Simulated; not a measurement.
# F2Pb, r2SCAN: a self-consistent calculation at fixed positions

Program: an electronic-structure code (development build), plane waves with its own PAW datasets. The cell matches entry 9014557 of the Crystallography Open Database, at 1.063 times its volume per atom.

## Input

Lengths are in Å, energies in eV and positions fractional. Keys for the starting density, mixing and convergence are left out.

```yaml
crystal:
  lattice:
    - [0.0, 3.031468, 3.031468]
    - [3.031468, 0.0, 3.031468]
    - [3.031468, 3.031468, 0.0]
  atoms:
    - { symbol: F, position: [0.25, 0.25, 0.25] }
    - { symbol: F, position: [0.75, 0.75, 0.75] }
    - { symbol: Pb, position: [0.0, 0.0, 0.0] }
kpoints:
  mp_grid: { grid: [5, 5, 5], shift: [0.0, 0.0, 0.0] }
magnetization:
  spin_polarized: false
scf:
  occupations: { method: fermi_dirac, width: 0.0164 }
  lower_state_search: "off"
hamiltonian:
  pseudopotentials: { kind: paw }
  xc: r2scan
basis:
  ecutwfc: 500
```

## Result

- Free energy: -13542.1789 eV per cell, -4514.0596 eV per atom (its zero depends on the PAW datasets)
- Energy extrapolated to zero smearing: -13542.1789 eV per cell
- Valence electrons: 28
- k-points at the start of the run: 10
- Spin: not polarised

Electrons near each atom are the smooth valence density's integral over a sphere (radii in Å: F 0.96, Pb 1.40). The spheres may overlap, only waves up to 11 Å⁻¹ are summed, and the values aren't ionic charges.

| Atom | Electrons |
|---|---|
| F 1 | 6.69 |
| F 2 | 6.69 |
| Pb 3 | 11.67 |

Long-wave Fourier components of the smooth valence density, as its integral over the cell times exp(-iG·r), in electrons:

| h k l | d, Å | Re | Im |
|---|---|---|---|
| 0 0 1 | 3.500 | 8.54 | 0.00 |
| 0 1 0 | 3.500 | 8.54 | 0.00 |
| 1 0 0 | 3.500 | 8.54 | 0.00 |
| 1 1 1 | 3.500 | 8.54 | 0.00 |
| 0 1 1 | 3.031 | -3.64 | 0.00 |
| 1 0 1 | 3.031 | -3.64 | 0.00 |
| 1 1 0 | 3.031 | -3.64 | 0.00 |
| 0 1 -1 | 2.144 | 13.5 | 0.00 |
| 1 0 -1 | 2.144 | 13.5 | 0.00 |
| 1 1 2 | 2.144 | 13.5 | 0.00 |
| 1 2 1 | 2.144 | 13.5 | 0.00 |
| 1 -1 0 | 2.144 | 13.5 | 0.00 |
| 2 1 1 | 2.144 | 13.5 | 0.00 |
| 0 1 2 | 1.828 | 3.67 | 0.00 |

This state isn't known to be the ground state.
